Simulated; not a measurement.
# Ge4Al4Nd2, PBE: a self-consistent calculation at fixed positions

Program: an electronic-structure code (development build), plane waves with its own PAW datasets. The cell matches entry 1537017 of the Crystallography Open Database, at 0.981 times its volume per atom.

## Input

Lengths are in Å, energies in eV and positions fractional. Keys for the starting density, mixing and convergence are left out.

```yaml
crystal:
  lattice:
    - [4.2412239, 0.0, 6.78754783]
    - [-2.12061195, 3.67300521, 0.0]
    - [4.2412239, 0.0, -6.78754783]
  atoms:
    - { symbol: Ge, position: [0.299375, 0.6667, 0.033925] }
    - { symbol: Ge, position: [0.799375, 0.6667, 0.533925] }
    - { symbol: Ge, position: [0.200625, 0.3333, 0.466075] }
    - { symbol: Ge, position: [0.700625, 0.3333, 0.966075] }
    - { symbol: Al, position: [0.4878, 0.6667, 0.8455] }
    - { symbol: Al, position: [0.9878, 0.6667, 0.3455] }
    - { symbol: Al, position: [0.0122, 0.3333, 0.6545] }
    - { symbol: Al, position: [0.5122, 0.3333, 0.1545] }
    - { symbol: Nd, position: [0.0, 0.0, 0.0], spin: 3.0 }
    - { symbol: Nd, position: [0.5, 0.0, 0.5], spin: 3.0 }
kpoints:
  mp_grid: { grid: [3, 5, 3], shift: [0.5, 0.5, 0.5] }
magnetization:
  spin_polarized: true
scf:
  occupations: { method: fermi_dirac, width: 0.0157 }
hamiltonian:
  pseudopotentials: { kind: paw }
  xc: pbe
basis:
  ecutwfc: 420
```

## Result

- Free energy: -33996.3065 eV per cell, -3399.6307 eV per atom (its zero depends on the PAW datasets)
- Energy extrapolated to zero smearing: -33996.3026 eV per cell
- Valence electrons: 96
- k-points at the start of the run: 23
- Spin: collinear
- Total spin moment of the cell: about 7.3 μB

Electrons near each atom are the smooth valence density's integral over a sphere (radii in Å: Ge 1.40, Al 1.40, Nd 1.40). The spheres may overlap, only waves up to 11 Å⁻¹ are summed, and the values aren't ionic charges. The spin moments are the program's own, from other spheres that don't overlap.

| Atom | Electrons | Spin moment, μB |
|---|---|---|
| Ge 1 | 13.24 | -0.01 |
| Ge 2 | 13.24 | -0.01 |
| Ge 3 | 13.24 | -0.01 |
| Ge 4 | 13.24 | -0.01 |
| Al 5 | 2.21 | 0.01 |
| Al 6 | 2.21 | 0.01 |
| Al 7 | 2.21 | 0.01 |
| Al 8 | 2.21 | 0.01 |
| Nd 9 | 11.61 | 3.35 |
| Nd 10 | 11.61 | 3.35 |

Long-wave Fourier components of the smooth valence density, as its integral over the cell times exp(-iG·r), in electrons:

| h k l | d, Å | Re | Im |
|---|---|---|---|
| 1 0 -1 | 6.787 | 13.1 | 0.00 |
| 1 0 1 | 3.673 | -7.12 | 0.00 |
| 1 -1 1 | 3.673 | -7.18 | 0.00 |
| 0 1 0 | 3.673 | -7.17 | 0.00 |
| 2 0 -2 | 3.394 | -26.3 | 0.00 |
| 0 0 2 | 3.230 | 50.3 | 0.00 |
| 0 1 -2 | 3.230 | -16.1 | 0.00 |
| 2 0 0 | 3.230 | -16.1 | 0.00 |
| 2 -1 0 | 3.230 | 50.3 | 0.00 |
| 1 1 -1 | 3.230 | 50.4 | 0.00 |
| 1 -1 -1 | 3.230 | -16.1 | 0.00 |
| 1 0 -3 | 2.493 | 21.7 | 0.00 |
| 1 1 -3 | 2.493 | 32.5 | 0.00 |
| 3 0 -1 | 2.493 | 32.4 | 0.00 |

This state isn't known to be the ground state. An open f shell has many self-consistent states, and a run often ends in a higher one.
